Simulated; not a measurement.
# SnVFe2, r2SCAN: a self-consistent calculation at fixed positions

Program: an electronic-structure code (development build), plane waves with its own PAW datasets. The cell is strained, with displaced atoms. It was generated, and needn't be a real material.

## Input

Lengths are in Å, energies in eV and positions fractional. Keys for the starting density, mixing and convergence are left out.

```yaml
crystal:
  lattice:
    - [0.087862, 3.04773, 3.119814]
    - [3.315433, 0.092334, 3.115341]
    - [3.218065, 2.945889, 0.189703]
  atoms:
    - { symbol: Sn, position: [0.01565, 0.988483, 0.984988] }
    - { symbol: V, position: [0.500405, 0.475709, 0.518495] }
    - { symbol: Fe, position: [0.236491, 0.251243, 0.246605] }
    - { symbol: Fe, position: [0.733075, 0.748545, 0.744578] }
kpoints:
  mp_grid: { grid: [5, 5, 5], shift: [0.0, 0.5, 0.0] }
magnetization:
  spin_polarized: false
scf:
  occupations: { method: fermi_dirac }
  lower_state_search: "off"
hamiltonian:
  pseudopotentials: { kind: paw }
  xc: r2scan
basis:
  ecutwfc: 500
```

## Result

- Free energy: -17925.9709 eV per cell, -4481.4927 eV per atom (its zero depends on the PAW datasets)
- Energy extrapolated to zero smearing: -17925.8921 eV per cell
- Valence electrons: 59
- k-points at the start of the run: 63
- Spin: not polarised

Electrons near each atom are the smooth valence density's integral over a sphere (radii in Å: Sn 1.40, V 1.40, Fe 1.40). The spheres may overlap, only waves up to 11 Å⁻¹ are summed, and the values aren't ionic charges.

| Atom | Electrons |
|---|---|
| Sn 1 | 12.58 |
| V 2 | 12.16 |
| Fe 3 | 15.88 |
| Fe 4 | 15.85 |

Long-wave Fourier components of the smooth valence density, as the integral over the cell of the density times exp(-iG·r), in electrons:

| h k l | d, Å | Re | Im |
|---|---|---|---|
| 1 1 1 | 3.675 | 0.70 | 0.42 |
| 1 0 0 | 3.546 | -0.29 | -0.91 |
| 0 1 0 | 3.519 | -0.10 | -0.75 |
| 0 0 1 | 3.380 | -0.16 | 1.90 |
| 0 1 1 | 3.218 | -6.64 | 1.09 |
| 1 1 0 | 3.014 | -6.54 | -1.18 |
| 1 0 1 | 2.946 | -6.41 | -3.84 |
| 1 2 1 | 2.268 | 31.1 | 4.40 |
| 1 -1 0 | 2.180 | 29.9 | -0.22 |
| 2 1 1 | 2.179 | 29.8 | 3.99 |
| 1 1 2 | 2.167 | 29.7 | 3.15 |
| 1 0 -1 | 2.137 | 29.4 | 0.81 |
| 0 1 -1 | 2.041 | 28.0 | 0.94 |
| 1 2 2 | 1.955 | -1.18 | 0.70 |

This state isn't known to be the ground state. Spin polarisation was switched off, and a magnetic state may lie much lower.
